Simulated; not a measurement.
# Nb3P3Ti3, a composed functional: a self-consistent calculation at fixed positions

Program: an electronic-structure code (development build), plane waves with its own PAW datasets. The cell is a known structure type with other elements put in, at an estimated volume. It was generated, and needn't be a real material.

## Input

Lengths are in Å, energies in eV and positions fractional. Keys for the starting density, mixing and convergence are left out.

```yaml
crystal:
  lattice:
    - [6.533001, 0.0, 0.0]
    - [-3.2665, 5.657745, 0.0]
    - [0.0, 0.0, 3.358067]
  atoms:
    - { symbol: Nb, position: [0.2536, 0.0, 0.0] }
    - { symbol: Nb, position: [0.7464, 0.7464, 0.0] }
    - { symbol: Nb, position: [0.0, 0.2536, 0.0] }
    - { symbol: P, position: [0.3333, 0.6667, 0.0] }
    - { symbol: P, position: [0.6667, 0.3333, 0.0] }
    - { symbol: Ti, position: [0.5937, 0.0, 0.5] }
    - { symbol: Ti, position: [0.4063, 0.4063, 0.5] }
    - { symbol: Ti, position: [0.0, 0.5937, 0.5] }
    - { symbol: P, position: [0.0, 0.0, 0.5] }
kpoints:
  mp_grid: { grid: [2, 2, 4], shift: [0, 0, 0] }
magnetization:
  spin_polarized: false
scf:
  occupations: { method: fermi_dirac }
hamiltonian:
  pseudopotentials: { kind: paw }
  xc: { preset: r2scan0, exx: 0.053 }
basis:
  ecutwfc: 500
```

## Result

The hybrid ran on the mesh above. Its free energy and density were then corrected to a 3×3×5 mesh, by adding the change that an r2SCAN run showed between the two meshes.

- Free energy: -23487.1213 eV per cell, -2609.6801 eV per atom (its zero depends on the PAW datasets)
- Valence electrons: 90
- k-points at the start of the run: 9
- Spin: not polarised

Electrons near each atom are the smooth valence density's integral over a sphere (radii in Å: Nb 1.40, P 1.39, Ti 1.40). The spheres may overlap, only waves up to 11 Å⁻¹ are summed, and the values aren't ionic charges.

| Atom | Electrons |
|---|---|
| Nb 1 | 12.00 |
| Nb 2 | 12.00 |
| Nb 3 | 12.00 |
| P 4 | 5.20 |
| P 5 | 5.20 |
| Ti 6 | 11.21 |
| Ti 7 | 11.21 |
| Ti 8 | 11.21 |
| P 9 | 5.92 |

Long-wave Fourier components of the smooth valence density, as its integral over the cell times exp(-iG·r), in electrons:

| h k l | d, Å | Re | Im |
|---|---|---|---|
| 0 1 0 | 5.658 | 3.45 | 0.00 |
| 1 0 0 | 5.658 | 3.45 | 0.00 |
| 1 -1 0 | 5.658 | 3.45 | 0.00 |
| 0 0 1 | 3.358 | 1.47 | 0.00 |
| 1 1 0 | 3.267 | -11.5 | 0.55 |
| 1 -2 0 | 3.267 | -11.5 | 0.55 |
| 2 -1 0 | 3.267 | -11.5 | -0.55 |
| 0 1 1 | 2.888 | 7.64 | 0.00 |
| 0 1 -1 | 2.888 | 7.64 | 0.00 |
| 1 0 1 | 2.888 | 7.64 | 0.00 |
| 1 0 -1 | 2.888 | 7.64 | 0.00 |
| 1 -1 1 | 2.888 | 7.64 | 0.00 |
| 1 -1 -1 | 2.888 | 7.64 | 0.00 |
| 0 2 0 | 2.829 | 5.87 | 0.00 |

This state isn't known to be the ground state.
